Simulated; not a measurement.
# As2Mn2O7, r2SCAN: a self-consistent calculation at fixed positions

Program: an electronic-structure code (development build), plane waves with its own PAW datasets. The cell is strained, with displaced atoms. It was generated, and needn't be a real material.

## Input

Lengths are in Å, energies in eV and positions fractional. Keys for the starting density, mixing and convergence are left out.

```yaml
crystal:
  lattice:
    - [3.40641, 4.418062, 0.008446]
    - [3.400179, -4.413262, 0.005185]
    - [1.057358, -0.000992, -4.715644]
  atoms:
    - { symbol: As, position: [0.765384, 0.75005, 0.394136] }
    - { symbol: As, position: [0.219846, 0.232983, 0.603306] }
    - { symbol: Mn, position: [0.691508, 0.350634, 0.995844] }
    - { symbol: Mn, position: [0.297946, 0.686982, 0.983015] }
    - { symbol: O, position: [0.588962, 0.585941, 0.730846] }
    - { symbol: O, position: [0.391392, 0.381287, 0.308072] }
    - { symbol: O, position: [0.977713, 0.007935, 0.523005] }
    - { symbol: O, position: [0.604193, 0.92915, 0.184342] }
    - { symbol: O, position: [0.050466, 0.357057, 0.816575] }
    - { symbol: O, position: [0.380676, 0.043386, 0.791794] }
    - { symbol: O, position: [0.944638, 0.614638, 0.211509] }
kpoints:
  mp_grid: { grid: [4, 4, 4], shift: [0.0, 0.0, 0.0] }
magnetization:
  spin_polarized: false
scf:
  occupations: { method: fermi_dirac }
  lower_state_search: "off"
hamiltonian:
  pseudopotentials: { kind: paw }
  xc: r2scan
basis:
  ecutwfc: 500
```

## Result

- Free energy: -21507.9854 eV per cell, -1955.2714 eV per atom (its zero depends on the PAW datasets)
- Energy extrapolated to zero smearing: -21507.7838 eV per cell
- Valence electrons: 102
- k-points at the start of the run: 36
- Spin: not polarised

Electrons near each atom are the smooth valence density's integral over a sphere (radii in Å: As 1.40, Mn 1.40, O 0.95). The spheres may overlap, only waves up to 11 Å⁻¹ are summed, and the values aren't ionic charges.

| Atom | Electrons |
|---|---|
| As 1 | 15.84 |
| As 2 | 16.86 |
| Mn 3 | 14.28 |
| Mn 4 | 14.25 |
| O 5 | 5.76 |
| O 6 | 5.90 |
| O 7 | 5.86 |
| O 8 | 5.63 |
| O 9 | 5.84 |
| O 10 | 5.70 |
| O 11 | 5.85 |

Long-wave Fourier components of the smooth valence density, as its integral over the cell times exp(-iG·r), in electrons:

| h k l | d, Å | Re | Im |
|---|---|---|---|
| 1 0 0 | 5.314 | -6.41 | -0.14 |
| 0 1 0 | 5.306 | -11.7 | 0.60 |
| 0 0 1 | 4.718 | 4.94 | 2.59 |
| 1 -1 0 | 4.416 | 13.7 | -1.48 |
| 1 0 1 | 3.876 | 5.23 | 0.24 |
| 0 1 1 | 3.875 | 2.52 | 3.57 |
| 1 1 0 | 3.322 | -8.52 | -5.05 |
| 1 0 -1 | 3.259 | -28.0 | -0.13 |
| 0 1 -1 | 3.256 | -29.2 | 0.87 |
| 1 -1 -1 | 3.225 | -37.1 | -1.44 |
| 1 -1 1 | 3.223 | -41.6 | -1.39 |
| 1 1 1 | 3.045 | 42.3 | 2.11 |
| 2 -1 0 | 2.693 | 16.4 | 4.74 |
| 1 -2 0 | 2.690 | 10.9 | 7.71 |

This state isn't known to be the ground state.
